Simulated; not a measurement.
# MgN2Be2, r2SCAN: a self-consistent calculation at fixed positions

Program: an electronic-structure code (development build), plane waves with its own PAW datasets. The cell matches entry 1535035 of the Crystallography Open Database, at 1.028 times its volume per atom.

## Input

Lengths are in Å, energies in eV and positions fractional. Keys for the starting density, mixing and convergence are left out.

```yaml
crystal:
  lattice:
    - [2.98304289, 0.0, 0.0]
    - [-1.49152145, 2.583386, 0.0]
    - [0.0, 0.0, 5.13576362]
  atoms:
    - { symbol: Mg, position: [0.0, 0.0, 0.0] }
    - { symbol: "N", position: [0.33333, 0.66667, 0.2759] }
    - { symbol: "N", position: [0.66667, 0.33333, 0.7241] }
    - { symbol: Be, position: [0.33333, 0.66667, 0.622] }
    - { symbol: Be, position: [0.66667, 0.33333, 0.378] }
kpoints:
  mp_grid: { grid: [7, 7, 4], shift: [0.0, 0.0, 0.0] }
magnetization:
  spin_polarized: false
scf:
  occupations: { method: fermi_dirac }
  lower_state_search: "off"
hamiltonian:
  pseudopotentials: { kind: paw }
  xc: r2scan
basis:
  ecutwfc: 500
```

## Result

- Free energy: -2888.7048 eV per cell, -577.7410 eV per atom (its zero depends on the PAW datasets)
- Energy extrapolated to zero smearing: -2888.7048 eV per cell
- Valence electrons: 24
- k-points at the start of the run: 28
- Spin: not polarised

Electrons near each atom are the smooth valence density's integral over a sphere (radii in Å: Mg 1.40, N 1.02, Be 1.31). The spheres may overlap, only waves up to 11 Å⁻¹ are summed, and the values aren't ionic charges.

| Atom | Electrons |
|---|---|
| Mg 1 | 9.53 |
| N 2 | 5.14 |
| N 3 | 5.14 |
| Be 4 | 3.43 |
| Be 5 | 3.43 |

Long-wave Fourier components of the smooth valence density, as the integral over the cell of the density times exp(-iG·r), in electrons:

| h k l | d, Å | Re | Im |
|---|---|---|---|
| 0 0 1 | 5.136 | 5.28 | 0.00 |
| 0 1 0 | 2.583 | 3.17 | 0.00 |
| 1 0 0 | 2.583 | 3.17 | 0.00 |
| 1 -1 0 | 2.583 | 3.17 | 0.00 |
| 0 0 2 | 2.568 | 0.78 | 0.00 |
| 1 -1 1 | 2.308 | 11.2 | 0.00 |
| 1 -1 -1 | 2.308 | 2.57 | 0.00 |
| 0 1 1 | 2.308 | 11.2 | 0.00 |
| 0 1 -1 | 2.308 | 2.57 | 0.00 |
| 1 0 1 | 2.308 | 2.57 | 0.00 |
| 1 0 -1 | 2.308 | 11.2 | 0.00 |
| 0 1 2 | 1.821 | 6.13 | 0.00 |
| 0 1 -2 | 1.821 | 7.94 | 0.00 |
| 1 -1 2 | 1.821 | 6.13 | 0.00 |

This state isn't known to be the ground state.
